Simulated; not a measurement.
# Cs2Zr2Cu2Se6, r2SCAN: a self-consistent calculation at fixed positions

Program: an electronic-structure code (development build), plane waves with its own PAW datasets. The cell is a slab in vacuum. It was generated, and needn't be a real material.

## Input

Lengths are in Å, energies in eV and positions fractional. Keys for the starting density, mixing and convergence are left out.

```yaml
crystal:
  lattice:
    - [3.844849, 0.0, 0.0]
    - [1.996283, 8.046607, 0.0]
    - [0.0, 0.0, 24.86934476]
  atoms:
    - { symbol: Cs, position: [0.760957, 0.532213, 0.46004682] }
    - { symbol: Cs, position: [0.218623, 0.569452, 0.64816763] }
    - { symbol: Zr, position: [0.002968, 0.072694, 0.55556702] }
    - { symbol: Zr, position: [0.955154, 0.033717, 0.35329978] }
    - { symbol: Cu, position: [0.427008, 0.113533, 0.45641811] }
    - { symbol: Cu, position: [0.498096, 0.018948, 0.65609955] }
    - { symbol: Se, position: [0.327012, 0.288519, 0.54523697] }
    - { symbol: Se, position: [0.60676, 0.790113, 0.34178625] }
    - { symbol: Se, position: [0.580731, 0.854575, 0.58013905] }
    - { symbol: Se, position: [0.382328, 0.239224, 0.38454753] }
    - { symbol: Se, position: [0.055573, 0.914135, 0.45674566] }
    - { symbol: Se, position: [0.896491, 0.178012, 0.65821375] }
kpoints:
  mp_grid: { grid: [5, 3, 1], shift: [0.5, 0.0, 0.0] }
magnetization:
  spin_polarized: false
scf:
  occupations: { method: fermi_dirac }
  lower_state_search: "off"
hamiltonian:
  pseudopotentials: { kind: paw }
  xc: r2scan
efield:
  axis: 3
  dipole_correction: true
basis:
  ecutwfc: 500
```

## Result

- Free energy: -65904.9855 eV per cell, -5492.0821 eV per atom (its zero depends on the PAW datasets)
- Energy extrapolated to zero smearing: -65904.9813 eV per cell
- Valence electrons: 176
- k-points at the start of the run: 8
- Spin: not polarised

Electrons near each atom are the smooth valence density's integral over a sphere (radii in Å: Cs 1.40, Zr 1.40, Cu 1.40, Se 1.40). The spheres may overlap, only waves up to 11 Å⁻¹ are summed, and the values aren't ionic charges.

| Atom | Electrons |
|---|---|
| Cs 1 | 6.70 |
| Cs 2 | 6.69 |
| Zr 3 | 10.06 |
| Zr 4 | 9.85 |
| Cu 5 | 18.98 |
| Cu 6 | 18.75 |
| Se 7 | 15.26 |
| Se 8 | 15.00 |
| Se 9 | 15.28 |
| Se 10 | 15.51 |
| Se 11 | 15.18 |
| Se 12 | 15.24 |

Long-wave Fourier components of the smooth valence density, as its integral over the cell times exp(-iG·r), in electrons:

| h k l | d, Å | Re | Im |
|---|---|---|---|
| 0 0 1 | 24.869 | -135 | 7.40 |
| 0 0 2 | 12.435 | 43.5 | -5.92 |
| 0 0 3 | 8.290 | 29.0 | -3.94 |
| 0 1 0 | 8.047 | 67.6 | -25.2 |
| 0 1 1 | 7.656 | -40.0 | 26.4 |
| 0 1 -1 | 7.656 | -61.2 | 17.0 |
| 0 1 2 | 6.755 | 6.56 | -16.9 |
| 0 1 -2 | 6.755 | 20.6 | -9.35 |
| 0 0 4 | 6.217 | -40.2 | 12.8 |
| 0 1 3 | 5.774 | 6.69 | 0.57 |
| 0 1 -3 | 5.774 | 23.4 | 7.21 |
| 0 0 5 | 4.974 | 5.85 | -12.6 |
| 0 1 4 | 4.920 | 0.68 | 13.2 |
| 0 1 -4 | 4.920 | -35.8 | -10.2 |

This state isn't known to be the ground state.
